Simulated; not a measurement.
# W, PBE0: a self-consistent calculation at fixed positions

Program: an electronic-structure code (development build), plane waves with its own PAW datasets. The cell matches entry 9006501 of the Crystallography Open Database, at 1.004 times its volume per atom.

## Input

Lengths are in Å, energies in eV and positions fractional. Keys for the starting density, mixing and convergence are left out.

```yaml
crystal:
  lattice:
    - [-1.60359625, 1.60359625, 1.60359625]
    - [1.60359625, -1.60359625, 1.60359625]
    - [1.60359625, 1.60359625, -1.60359625]
  atoms:
    - { symbol: W, position: [0.0, 0.0, 0.0] }
kpoints:
  mp_grid: { grid: [5, 5, 5], shift: [0, 0, 0] }
magnetization:
  spin_polarized: false
scf:
  occupations: { method: fermi_dirac }
hamiltonian:
  pseudopotentials: { kind: paw }
  xc: pbe0
basis:
  ecutwfc: 420
```

## Result

The hybrid ran on the mesh above. Its free energy and density were then corrected to a 8×8×8 mesh, by adding the change that a PBE run showed between the two meshes.

- Free energy: -10383.2544 eV per cell, -10383.2544 eV per atom (its zero depends on the PAW datasets)
- Valence electrons: 14
- k-points at the start of the run: 10
- Spin: not polarised

Electrons near each atom are the smooth valence density's integral over a sphere (radii in Å: W 1.40). The spheres may overlap, only waves up to 11 Å⁻¹ are summed, and the values aren't ionic charges.

| Atom | Electrons |
|---|---|
| W 1 | 12.53 |

Long-wave Fourier components of the smooth valence density, as its integral over the cell times exp(-iG·r), in electrons:

| h k l | d, Å | Re | Im |
|---|---|---|---|
| 0 0 1 | 2.268 | 4.84 | 0.00 |
| 0 1 0 | 2.268 | 4.84 | 0.00 |
| 0 1 -1 | 2.268 | 4.84 | 0.00 |
| 1 0 0 | 2.268 | 4.84 | 0.00 |
| 1 0 -1 | 2.268 | 4.84 | 0.00 |
| 1 -1 0 | 2.268 | 4.84 | 0.00 |
| 1 1 -1 | 1.604 | 2.19 | 0.00 |
| 1 -1 1 | 1.604 | 2.19 | 0.00 |
| 1 -1 -1 | 1.604 | 2.19 | 0.00 |
| 0 1 1 | 1.309 | 1.08 | 0.00 |
| 0 1 -2 | 1.309 | 1.08 | 0.00 |
| 0 2 -1 | 1.309 | 1.08 | 0.00 |
| 1 0 1 | 1.309 | 1.08 | 0.00 |
| 1 0 -2 | 1.309 | 1.08 | 0.00 |

This state isn't known to be the ground state.
